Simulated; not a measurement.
# P2LaAu2, a composed functional: a self-consistent calculation at fixed positions

Program: an electronic-structure code (development build), plane waves with its own PAW datasets. The cell is a known structure type with other elements put in, then strained and with its atoms displaced. It was generated, and needn't be a real material.

## Input

Lengths are in Å, energies in eV and positions fractional. Keys for the starting density, mixing and convergence are left out.

```yaml
crystal:
  lattice:
    - [-0.019858, 4.244781, -0.033683]
    - [4.273129, -0.019858, -0.017029]
    - [2.147102, 2.152945, -5.190002]
  atoms:
    - { symbol: P, position: [0.394938, 0.36162, 0.241848] }
    - { symbol: P, position: [0.619469, 0.658652, 0.754183] }
    - { symbol: La, position: [0.989582, 0.999355, 0.986847] }
    - { symbol: Au, position: [0.851729, 0.238597, 0.484937] }
    - { symbol: Au, position: [0.214284, 0.767, 0.481295] }
kpoints:
  mp_grid: { grid: [3, 3, 2], shift: [0, 0, 0] }
magnetization:
  spin_polarized: false
scf:
  occupations: { method: fermi_dirac }
hamiltonian:
  pseudopotentials: { kind: paw }
  xc:
    exchange: pbe
    correlation: pbe
    exx: { coeff: 0.138, omega: 0.321 }
basis:
  ecutwfc: 420
```

## Result

The hybrid ran on the mesh above. Its free energy and density were then corrected to a 5×5×4 mesh, by adding the change that a PBE run showed between the two meshes.

- Free energy: -34067.4580 eV per cell, -6813.4916 eV per atom (its zero depends on the PAW datasets)
- Valence electrons: 59
- k-points at the start of the run: 10
- Spin: not polarised

Electrons near each atom are the smooth valence density's integral over a sphere (radii in Å: P 1.39, La 1.40, Au 1.40). The spheres may overlap, only waves up to 11 Å⁻¹ are summed, and the values aren't ionic charges.

| Atom | Electrons |
|---|---|
| P 1 | 5.07 |
| P 2 | 4.78 |
| La 3 | 8.19 |
| Au 4 | 18.35 |
| Au 5 | 18.25 |

Long-wave Fourier components of the smooth valence density, as its integral over the cell times exp(-iG·r), in electrons:

| h k l | d, Å | Re | Im |
|---|---|---|---|
| 0 0 1 | 5.164 | -23.9 | -2.75 |
| 0 1 1 | 3.960 | -0.98 | 0.54 |
| 1 0 1 | 3.948 | -10.1 | 2.24 |
| 0 1 0 | 3.937 | 5.03 | 0.23 |
| 1 0 0 | 3.904 | 13.1 | -1.85 |
| 1 -1 0 | 3.026 | -12.6 | 4.18 |
| 1 1 1 | 2.997 | -14.5 | 2.89 |
| 1 0 2 | 2.695 | 14.3 | 0.72 |
| 0 1 2 | 2.691 | 5.89 | 0.78 |
| 0 1 -1 | 2.670 | 3.08 | -0.13 |
| 1 0 -1 | 2.653 | -3.46 | 2.49 |
| 1 -1 1 | 2.617 | 20.0 | -1.06 |
| 1 1 2 | 2.611 | 22.3 | 0.41 |
| 1 -1 -1 | 2.604 | 20.6 | -5.25 |

This state isn't known to be the ground state.
